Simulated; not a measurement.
# As8Ca4Zn8Sb, a composed functional: a self-consistent calculation at fixed positions

Program: an electronic-structure code (development build), plane waves with its own PAW datasets. The cell is a crystal's, with a point defect. It was generated, and needn't be a real material.

## Input

Lengths are in Å, energies in eV and positions fractional. Keys for the starting density, mixing and convergence are left out.

```yaml
crystal:
  lattice:
    - [8.824473, -0.004402, 0.0]
    - [-4.416048, 7.225603, 0.022908]
    - [0.0, 0.022276, 7.538039]
  atoms:
    - { symbol: As, position: [0.158539, 0.340552, 0.247879] }
    - { symbol: As, position: [0.152756, 0.833864, 0.253593] }
    - { symbol: As, position: [0.678942, 0.34246, 0.268877] }
    - { symbol: As, position: [0.671909, 0.841077, 0.28042] }
    - { symbol: As, position: [0.332506, 0.16823, 0.752722] }
    - { symbol: As, position: [0.336494, 0.678835, 0.73819] }
    - { symbol: As, position: [0.818211, 0.166918, 0.744367] }
    - { symbol: As, position: [0.836867, 0.673161, 0.732539] }
    - { symbol: Ca, position: [0.020193, 0.020501, 0.990677] }
    - { symbol: Ca, position: [0.011066, 0.49208, 0.999085] }
    - { symbol: Ca, position: [0.50824, 0.999476, 0.004667] }
    - { symbol: Ca, position: [0.505612, 0.521679, 0.995938] }
    - { symbol: Zn, position: [0.164869, 0.341084, 0.64761] }
    - { symbol: Zn, position: [0.149765, 0.828867, 0.640485] }
    - { symbol: Zn, position: [0.650092, 0.326278, 0.636619] }
    - { symbol: Zn, position: [0.692053, 0.844968, 0.609457] }
    - { symbol: Zn, position: [0.317737, 0.157989, 0.350298] }
    - { symbol: Zn, position: [0.321233, 0.646436, 0.364655] }
    - { symbol: Zn, position: [0.840231, 0.178802, 0.370928] }
    - { symbol: Zn, position: [0.826615, 0.670701, 0.378639] }
    - { symbol: Sb, position: [0.009863, 0.00342, 0.577942] }
kpoints:
  mp_grid: { grid: [3, 3, 3], shift: [0.0, 0.0, 0.0] }
magnetization:
  spin_polarized: false
scf:
  occupations: { method: fermi_dirac }
  lower_state_search: "off"
hamiltonian:
  pseudopotentials: { kind: paw }
  xc:
    exchange: { pbe: { weight: 1.0, kappa: 0.975, mu: 0.2012 } }
    correlation: lda
basis:
  ecutwfc: 420
```

## Result

- Free energy: -79726.6330 eV per cell, -3796.5063 eV per atom (its zero depends on the PAW datasets)
- Energy extrapolated to zero smearing: -79726.5390 eV per cell
- Valence electrons: 271
- k-points at the start of the run: 14
- Spin: not polarised

Electrons near each atom are the smooth valence density's integral over a sphere (radii in Å: As 1.40, Ca 1.40, Zn 1.40, Sb 1.40). The spheres may overlap, only waves up to 11 Å⁻¹ are summed, and the values aren't ionic charges.

| Atom | Electrons |
|---|---|
| As 1 | 14.22 |
| As 2 | 14.12 |
| As 3 | 14.13 |
| As 4 | 14.22 |
| As 5 | 14.20 |
| As 6 | 14.10 |
| As 7 | 14.18 |
| As 8 | 14.30 |
| Ca 9 | 8.44 |
| Ca 10 | 8.40 |
| Ca 11 | 8.37 |
| Ca 12 | 8.36 |
| Zn 13 | 11.30 |
| Zn 14 | 11.42 |
| Zn 15 | 11.18 |
| Zn 16 | 11.46 |
| Zn 17 | 11.14 |
| Zn 18 | 11.13 |
| Zn 19 | 11.22 |
| Zn 20 | 11.28 |
| Sb 21 | 13.54 |

Long-wave Fourier components of the smooth valence density, as its integral over the cell times exp(-iG·r), in electrons:

| h k l | d, Å | Re | Im |
|---|---|---|---|
| 0 0 1 | 7.538 | -43.6 | 6.94 |
| 1 -1 0 | 7.534 | 14.4 | 1.06 |
| 1 0 0 | 7.527 | 18.8 | 0.39 |
| 0 1 0 | 7.223 | 13.4 | -0.56 |
| 1 -1 -1 | 5.337 | -15.9 | -4.25 |
| 1 0 1 | 5.335 | -11.3 | -4.23 |
| 1 -1 1 | 5.320 | -10.1 | 6.53 |
| 1 0 -1 | 5.318 | -12.1 | -11.8 |
| 0 1 1 | 5.231 | -10.4 | 2.50 |
| 0 1 -1 | 5.199 | -10.4 | -12.2 |
| 2 -1 0 | 4.412 | 12.1 | -2.54 |
| 1 -2 0 | 4.229 | 11.4 | -8.72 |
| 1 1 0 | 4.225 | 10.7 | 2.19 |
| 2 -1 1 | 3.808 | -10.3 | 5.52 |

This state isn't known to be the ground state.
